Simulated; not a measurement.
# Si2Cu2Er2, PBE: a self-consistent calculation at fixed positions

Program: an electronic-structure code (development build), plane waves with its own PAW datasets. The cell is a crystal's, with a point defect. It was generated, and needn't be a real material.

## Input

Lengths are in Å, energies in eV and positions fractional. Keys for the starting density, mixing and convergence are left out.

```yaml
crystal:
  lattice:
    - [3.980621, -0.015684, -0.001635]
    - [-2.003893, 3.398612, 0.004017]
    - [-0.00289, 0.006531, 7.132237]
  atoms:
    - { symbol: Si, position: [0.309626, 0.626735, 0.737294] }
    - { symbol: Cu, position: [0.733517, 0.380589, 0.246902] }
    - { symbol: Cu, position: [0.336824, 0.673525, 0.260225] }
    - { symbol: Si, position: [0.625074, 0.338899, 0.742571] }
    - { symbol: Er, position: [0.982522, 0.990475, 0.0233] }
    - { symbol: Er, position: [0.980651, 0.998414, 0.501866] }
kpoints:
  mp_grid: { grid: [5, 5, 3], shift: [0.0, 0.5, 0.5] }
magnetization:
  spin_polarized: false
scf:
  occupations: { method: fermi_dirac }
  lower_state_search: "off"
hamiltonian:
  pseudopotentials: { kind: paw }
  xc: pbe
basis:
  ecutwfc: 420
```

## Result

- Free energy: -38694.6970 eV per cell, -6449.1162 eV per atom (its zero depends on the PAW datasets)
- Energy extrapolated to zero smearing: -38694.1939 eV per cell
- Valence electrons: 90
- k-points at the start of the run: 38
- Spin: not polarised

Electrons near each atom are the smooth valence density's integral over a sphere (radii in Å: Si 1.40, Cu 1.40, Er 1.40). The spheres may overlap, only waves up to 11 Å⁻¹ are summed, and the values aren't ionic charges.

| Atom | Electrons |
|---|---|
| Si 1 | 3.90 |
| Cu 2 | 19.07 |
| Cu 3 | 19.05 |
| Si 4 | 3.88 |
| Er 5 | 20.18 |
| Er 6 | 20.24 |

Long-wave Fourier components of the smooth valence density, as its integral over the cell times exp(-iG·r), in electrons:

| h k l | d, Å | Re | Im |
|---|---|---|---|
| 0 0 1 | 7.132 | -1.44 | -32.2 |
| 0 0 2 | 3.566 | -2.80 | -4.10 |
| 1 -1 0 | 3.445 | 13.3 | 3.35 |
| 1 0 0 | 3.421 | 20.1 | 5.44 |
| 0 1 0 | 3.391 | 11.1 | 4.03 |
| 1 -1 -1 | 3.104 | -0.71 | -15.9 |
| 1 -1 1 | 3.100 | 1.26 | 11.9 |
| 1 0 1 | 3.085 | 2.98 | 6.84 |
| 1 0 -1 | 3.084 | -2.18 | -4.92 |
| 0 1 1 | 3.064 | 3.44 | 13.8 |
| 0 1 -1 | 3.060 | -3.16 | -14.4 |
| 1 -1 -2 | 2.480 | 41.1 | 5.82 |
| 1 -1 2 | 2.476 | 37.9 | -3.10 |
| 1 0 2 | 2.469 | 35.4 | -3.62 |

This state isn't known to be the ground state.
